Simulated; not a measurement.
# YBr6LiCs2, a composed functional: a self-consistent calculation at fixed positions

Program: an electronic-structure code (development build), plane waves with its own PAW datasets. The cell is a known structure type with other elements put in, then strained and with its atoms displaced. It was generated, and needn't be a real material.

## Input

Lengths are in Å, energies in eV and positions fractional. Keys for the starting density, mixing and convergence are left out.

```yaml
crystal:
  lattice:
    - [-0.030301, 5.417569, 5.171777]
    - [5.559211, -0.133809, 5.275284]
    - [5.553934, 5.515799, -0.128531]
  atoms:
    - { symbol: "Y", position: [0.98885, 0.996661, 0.008501] }
    - { symbol: Br, position: [0.751047, 0.238861, 0.255988] }
    - { symbol: Br, position: [0.247177, 0.760531, 0.250202] }
    - { symbol: Br, position: [0.249106, 0.739588, 0.751762] }
    - { symbol: Br, position: [0.760783, 0.251033, 0.74369] }
    - { symbol: Br, position: [0.246858, 0.239049, 0.760785] }
    - { symbol: Br, position: [0.755792, 0.755872, 0.246906] }
    - { symbol: Li, position: [0.496044, 0.509301, 0.493463] }
    - { symbol: Cs, position: [0.240537, 0.252699, 0.253437] }
    - { symbol: Cs, position: [0.748226, 0.751149, 0.746192] }
kpoints:
  mp_grid: { grid: [3, 3, 3], shift: [0.5, 0.0, 0.0] }
magnetization:
  spin_polarized: false
scf:
  occupations: { method: gaussian, width: 0.0395 }
  lower_state_search: "off"
hamiltonian:
  pseudopotentials: { kind: paw }
  xc: { exchange: { rpbe: 0.78, pbe: 0.22 }, correlation: pbesol }
basis:
  ecutwfc: 420
```

## Result

- Free energy: -32230.9095 eV per cell, -3223.0909 eV per atom (its zero depends on the PAW datasets)
- Energy extrapolated to zero smearing: -32230.9095 eV per cell
- Valence electrons: 74
- k-points at the start of the run: 14
- Spin: not polarised

Electrons near each atom are the smooth valence density's integral over a sphere (radii in Å: Y 1.40, Br 1.40, Li 1.40, Cs 1.40). The spheres may overlap, only waves up to 11 Å⁻¹ are summed, and the values aren't ionic charges.

| Atom | Electrons |
|---|---|
| Y 1 | 8.96 |
| Br 2 | 6.16 |
| Br 3 | 6.16 |
| Br 4 | 6.14 |
| Br 5 | 6.15 |
| Br 6 | 6.18 |
| Br 7 | 6.23 |
| Li 8 | 2.48 |
| Cs 9 | 6.69 |
| Cs 10 | 6.69 |

Long-wave Fourier components of the smooth valence density, as the integral over the cell of the density times exp(-iG·r), in electrons:

| h k l | d, Å | Re | Im |
|---|---|---|---|
| 0 1 0 | 6.399 | 7.34 | 0.31 |
| 0 0 1 | 6.392 | 6.20 | -0.53 |
| 1 0 0 | 6.234 | 7.53 | 0.49 |
| 1 1 1 | 6.189 | 6.50 | 0.27 |
| 0 1 1 | 5.572 | 9.19 | -0.95 |
| 1 0 1 | 5.530 | 9.17 | -0.72 |
| 1 1 0 | 5.284 | 9.07 | 0.37 |
| 1 -1 0 | 3.938 | 9.33 | 1.24 |
| 1 1 2 | 3.912 | 9.26 | -0.09 |
| 0 1 -1 | 3.905 | 9.25 | 1.08 |
| 1 0 -1 | 3.843 | 9.08 | 0.41 |
| 1 2 1 | 3.825 | 9.15 | -1.18 |
| 2 1 1 | 3.741 | 8.93 | 2.37 |
| 1 -1 1 | 3.368 | 4.33 | -0.33 |

This state isn't known to be the ground state.
